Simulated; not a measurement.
# Bi4Ag4, a composed functional: a self-consistent calculation at fixed positions

Program: an electronic-structure code (development build), plane waves with its own PAW datasets. The cell is a known structure type with other elements put in, at an estimated volume. It was generated, and needn't be a real material.

## Input

Lengths are in Å, energies in eV and positions fractional. Keys for the starting density, mixing and convergence are left out.

```yaml
crystal:
  lattice:
    - [5.419066, 0.0, 0.0]
    - [0.0, 4.418382, 0.0]
    - [0.0, 0.0, 8.215352]
  atoms:
    - { symbol: Bi, position: [0.25, 0.5, 0.18132] }
    - { symbol: Bi, position: [0.75, 0.5, 0.81868] }
    - { symbol: Ag, position: [0.25, 0.0, 0.41838] }
    - { symbol: Ag, position: [0.75, 0.0, 0.58162] }
    - { symbol: Bi, position: [0.25, 0.0, 0.75927] }
    - { symbol: Bi, position: [0.75, 0.0, 0.24073] }
    - { symbol: Ag, position: [0.0, 0.5, 0.5] }
    - { symbol: Ag, position: [0.5, 0.5, 0.5] }
kpoints:
  mp_grid: { grid: [2, 3, 2], shift: [0, 0, 0] }
magnetization:
  spin_polarized: false
scf:
  occupations: { method: gaussian, width: 0.1943 }
hamiltonian:
  pseudopotentials: { kind: paw }
  xc:
    exchange: hjs_pbesol
    correlation: pbesol
    exx: { coeff: 0.227, omega: 0.157 }
basis:
  ecutwfc: 420
```

## Result

The hybrid ran on the mesh above. Its free energy and density were then corrected to a 4×4×3 mesh, by adding the change that a PBEsol run showed between the two meshes.

- Free energy: -79293.1451 eV per cell, -9911.6431 eV per atom (its zero depends on the PAW datasets)
- Valence electrons: 136
- k-points at the start of the run: 8
- Spin: not polarised

Electrons near each atom are the smooth valence density's integral over a sphere (radii in Å: Bi 1.40, Ag 1.40). The spheres may overlap, only waves up to 11 Å⁻¹ are summed, and the values aren't ionic charges.

| Atom | Electrons |
|---|---|
| Bi 1 | 12.78 |
| Bi 2 | 12.78 |
| Ag 3 | 18.33 |
| Ag 4 | 18.33 |
| Bi 5 | 12.73 |
| Bi 6 | 12.73 |
| Ag 7 | 18.31 |
| Ag 8 | 18.31 |

Long-wave Fourier components of the smooth valence density, as its integral over the cell times exp(-iG·r), in electrons:

| h k l | d, Å | Re | Im |
|---|---|---|---|
| 0 0 1 | 8.215 | -54.0 | 0.00 |
| 1 0 1 | 4.524 | -13.4 | 0.00 |
| 1 0 -1 | 4.524 | 13.4 | 0.00 |
| 0 1 0 | 4.418 | -0.05 | 0.00 |
| 0 0 2 | 4.108 | 12.0 | 0.00 |
| 0 1 1 | 3.891 | -3.35 | 0.00 |
| 0 1 -1 | 3.891 | -3.35 | 0.00 |
| 1 0 2 | 3.273 | 11.8 | 0.00 |
| 1 0 -2 | 3.273 | -11.8 | 0.00 |
| 1 1 1 | 3.161 | 18.8 | 0.00 |
| 1 1 -1 | 3.161 | -18.8 | 0.00 |
| 1 -1 1 | 3.161 | 18.8 | 0.00 |
| 1 -1 -1 | 3.161 | -18.8 | 0.00 |
| 0 1 2 | 3.008 | -17.5 | 0.00 |

This state isn't known to be the ground state.
